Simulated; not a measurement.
# Co3Ga3, r2SCAN: a self-consistent calculation at fixed positions

Program: an electronic-structure code (development build), plane waves with its own PAW datasets. The cell is a slab in vacuum. It was generated, and needn't be a real material.

## Input

Lengths are in Å, energies in eV and positions fractional. Keys for the starting density, mixing and convergence are left out.

```yaml
crystal:
  lattice:
    - [2.943481, 0.0, 0.0]
    - [-0.094075, 2.774003, 0.0]
    - [0.0, 0.0, 20.062192]
  atoms:
    - { symbol: Co, position: [0.017092, 0.989657, 0.037669] }
    - { symbol: Co, position: [0.048623, 0.026499, 0.173491] }
    - { symbol: Co, position: [0.031434, 0.019564, 0.308136] }
    - { symbol: Ga, position: [0.525715, 0.518963, 0.101505] }
    - { symbol: Ga, position: [0.547553, 0.536776, 0.240301] }
    - { symbol: Ga, position: [0.55543, 0.527069, 0.376516] }
kpoints:
  mp_grid: { grid: [6, 6, 1], shift: [0.0, 0.5, 0.0] }
magnetization:
  spin_polarized: false
scf:
  occupations: { method: fermi_dirac }
  lower_state_search: "off"
hamiltonian:
  pseudopotentials: { kind: paw }
  xc: r2scan
basis:
  ecutwfc: 500
```

## Result

- Free energy: -26763.5977 eV per cell, -4460.5996 eV per atom (its zero depends on the PAW datasets)
- Energy extrapolated to zero smearing: -26763.5111 eV per cell
- Valence electrons: 90
- k-points at the start of the run: 18
- Spin: not polarised

Electrons near each atom are the smooth valence density's integral over a sphere (radii in Å: Co 1.39, Ga 1.40). The spheres may overlap, only waves up to 11 Å⁻¹ are summed, and the values aren't ionic charges.

| Atom | Electrons |
|---|---|
| Co 1 | 16.60 |
| Co 2 | 17.13 |
| Co 3 | 17.14 |
| Ga 4 | 12.63 |
| Ga 5 | 12.67 |
| Ga 6 | 12.16 |

Long-wave Fourier components of the smooth valence density, as its integral over the cell times exp(-iG·r), in electrons:

| h k l | d, Å | Re | Im |
|---|---|---|---|
| 0 0 1 | 20.062 | 20.1 | -64.2 |
| 0 0 2 | 10.031 | -15.6 | -11.0 |
| 0 0 3 | 6.687 | 12.4 | -9.21 |
| 0 0 4 | 5.016 | -4.35 | -16.3 |
| 0 0 5 | 4.012 | 1.50 | -1.54 |
| 0 0 6 | 3.344 | 5.57 | -12.8 |
| 1 0 0 | 2.942 | 10.7 | -0.41 |
| 1 0 1 | 2.911 | 11.1 | -8.25 |
| 1 0 -1 | 2.911 | 11.7 | 2.26 |
| 0 0 7 | 2.866 | -3.40 | -11.4 |
| 1 0 2 | 2.823 | -2.61 | -5.41 |
| 1 0 -2 | 2.823 | 4.10 | 6.69 |
| 0 1 0 | 2.774 | 10.4 | 1.79 |
| 0 1 1 | 2.748 | 12.0 | -4.86 |

This state isn't known to be the ground state.
